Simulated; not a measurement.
# Bi4Pb2CdS8, a composed functional: a self-consistent calculation at fixed positions

Program: an electronic-structure code (development build), plane waves with its own PAW datasets. The cell is a crystal's, with a point defect. It was generated, and needn't be a real material.

## Input

Lengths are in Å, energies in eV and positions fractional. Keys for the starting density, mixing and convergence are left out.

```yaml
crystal:
  lattice:
    - [0.000682, 4.093062, 0.006044]
    - [6.69464, -2.045413, -0.022431]
    - [2.687309, -0.022051, -15.103492]
  atoms:
    - { symbol: Bi, position: [0.747989, 0.506142, 0.87281] }
    - { symbol: Bi, position: [0.254932, 0.497972, 0.131769] }
    - { symbol: Bi, position: [0.362321, 0.7018, 0.5617] }
    - { symbol: Bi, position: [0.659887, 0.299356, 0.433186] }
    - { symbol: Pb, position: [0.038804, 0.087379, 0.679891] }
    - { symbol: Pb, position: [0.966405, 0.909946, 0.319011] }
    - { symbol: Cd, position: [0.999699, 0.999724, 0.004383] }
    - { symbol: S, position: [0.635478, 0.275683, 0.038509] }
    - { symbol: S, position: [0.372902, 0.721549, 0.964073] }
    - { symbol: S, position: [0.097246, 0.229964, 0.841779] }
    - { symbol: S, position: [0.880225, 0.770512, 0.162479] }
    - { symbol: S, position: [0.701843, 0.415831, 0.614881] }
    - { symbol: S, position: [0.280222, 0.583984, 0.393161] }
    - { symbol: S, position: [0.428822, 0.821034, 0.726497] }
    - { symbol: S, position: [0.566368, 0.181829, 0.27623] }
kpoints:
  mp_grid: { grid: [5, 3, 2], shift: [0.0, 0.0, 0.0] }
magnetization:
  spin_polarized: false
scf:
  occupations: { method: cold, width: 0.0207 }
  lower_state_search: "off"
hamiltonian:
  pseudopotentials: { kind: paw }
  xc: { exchange: slater, correlation: vwn5 }
basis:
  ecutwfc: 420
```

## Result

- Free energy: -86633.8722 eV per cell, -5775.5915 eV per atom (its zero depends on the PAW datasets)
- Energy extrapolated to zero smearing: -86633.8722 eV per cell
- Valence electrons: 156
- k-points at the start of the run: 16
- Spin: not polarised

Electrons near each atom are the smooth valence density's integral over a sphere (radii in Å: Bi 1.40, Pb 1.40, Cd 1.40, S 1.32). The spheres may overlap, only waves up to 11 Å⁻¹ are summed, and the values aren't ionic charges.

| Atom | Electrons |
|---|---|
| Bi 1 | 12.58 |
| Bi 2 | 12.58 |
| Bi 3 | 12.66 |
| Bi 4 | 12.68 |
| Pb 5 | 11.94 |
| Pb 6 | 11.96 |
| Cd 7 | 18.58 |
| S 8 | 5.16 |
| S 9 | 5.16 |
| S 10 | 5.16 |
| S 11 | 5.20 |
| S 12 | 5.16 |
| S 13 | 5.20 |
| S 14 | 5.20 |
| S 15 | 5.23 |

Long-wave Fourier components of the smooth valence density, as its integral over the cell times exp(-iG·r), in electrons:

| h k l | d, Å | Re | Im |
|---|---|---|---|
| 0 0 1 | 15.096 | 8.16 | -1.21 |
| 0 0 2 | 7.548 | 16.1 | -0.45 |
| 0 1 0 | 6.588 | 0.40 | 0.48 |
| 0 1 1 | 6.476 | 6.06 | -0.20 |
| 0 1 -1 | 5.679 | 2.61 | 0.09 |
| 0 1 2 | 5.469 | 3.34 | -0.79 |
| 0 0 3 | 5.032 | 18.8 | -1.09 |
| 0 1 -2 | 4.576 | -12.6 | 1.58 |
| 0 1 3 | 4.394 | 31.0 | -2.87 |
| 1 0 0 | 3.910 | 13.6 | 0.92 |
| 1 -1 0 | 3.908 | 15.5 | 0.64 |
| 1 -1 -1 | 3.835 | 23.3 | -0.48 |
| 1 0 1 | 3.832 | 18.1 | -0.49 |
| 0 0 4 | 3.774 | -8.98 | -0.10 |

This state isn't known to be the ground state.
